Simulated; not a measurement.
# C8Sc4, a composed functional: a self-consistent calculation at fixed positions

Program: an electronic-structure code (development build), plane waves with its own PAW datasets. The cell is a known structure type with other elements put in, at an estimated volume. It was generated, and needn't be a real material.

## Input

Lengths are in Å, energies in eV and positions fractional. Keys for the starting density, mixing and convergence are left out.

```yaml
crystal:
  lattice:
    - [4.725051, 0.0, 0.0]
    - [-2.362525, 4.092014, 0.0]
    - [0.0, 0.0, 7.702075]
  atoms:
    - { symbol: C, position: [0.0, 0.0, 0.0] }
    - { symbol: C, position: [0.0, 0.0, 0.5] }
    - { symbol: Sc, position: [0.3333, 0.6667, 0.063] }
    - { symbol: Sc, position: [0.6666, 0.3333, 0.563] }
    - { symbol: Sc, position: [0.3333, 0.6667, 0.437] }
    - { symbol: Sc, position: [0.6667, 0.3334, 0.937] }
    - { symbol: C, position: [0.833, 0.666, 0.25] }
    - { symbol: C, position: [0.167, 0.833, 0.75] }
    - { symbol: C, position: [0.334, 0.167, 0.25] }
    - { symbol: C, position: [0.167, 0.334, 0.75] }
    - { symbol: C, position: [0.833, 0.167, 0.25] }
    - { symbol: C, position: [0.666, 0.833, 0.75] }
kpoints:
  mp_grid: { grid: [5, 5, 3], shift: [0.0, 0.0, 0.0] }
magnetization:
  spin_polarized: false
scf:
  occupations: { method: methfessel_paxton, width: 0.0715 }
  lower_state_search: "off"
hamiltonian:
  pseudopotentials: { kind: paw }
  xc: { exchange: { rpbe: 0.71, b88: 0.29 }, correlation: pbe }
basis:
  ecutwfc: 420
```

## Result

- Free energy: -10554.7367 eV per cell, -879.5614 eV per atom (its zero depends on the PAW datasets)
- Energy extrapolated to zero smearing: -10554.7355 eV per cell
- Valence electrons: 76
- k-points at the start of the run: 24
- Spin: not polarised

Electrons near each atom are the smooth valence density's integral over a sphere (radii in Å: C 1.06, Sc 1.40). The spheres may overlap, only waves up to 11 Å⁻¹ are summed, and the values aren't ionic charges.

| Atom | Electrons |
|---|---|
| C 1 | 3.22 |
| C 2 | 3.22 |
| Sc 3 | 9.52 |
| Sc 4 | 9.52 |
| Sc 5 | 9.52 |
| Sc 6 | 9.52 |
| C 7 | 3.24 |
| C 8 | 3.24 |
| C 9 | 3.24 |
| C 10 | 3.24 |
| C 11 | 3.24 |
| C 12 | 3.24 |

Long-wave Fourier components of the smooth valence density, as its integral over the cell times exp(-iG·r), in electrons:

| h k l | d, Å | Re | Im |
|---|---|---|---|
| 0 1 0 | 4.092 | -6.90 | 0.00 |
| 1 0 0 | 4.092 | -6.90 | 0.00 |
| 1 -1 0 | 4.092 | -6.91 | -0.01 |
| 0 0 2 | 3.851 | 9.85 | 0.00 |
| 0 1 1 | 3.614 | 4.98 | 0.00 |
| 0 1 -1 | 3.614 | -4.99 | 0.00 |
| 1 0 1 | 3.614 | -4.98 | 0.00 |
| 1 0 -1 | 3.614 | 4.99 | 0.00 |
| 1 -1 1 | 3.614 | 4.99 | 0.00 |
| 1 -1 -1 | 3.614 | -4.99 | 0.00 |
| 0 1 2 | 2.804 | -6.08 | 0.00 |
| 0 1 -2 | 2.804 | -6.08 | 0.00 |
| 1 0 2 | 2.804 | -6.08 | 0.00 |
| 1 0 -2 | 2.804 | -6.08 | 0.00 |

This state isn't known to be the ground state.
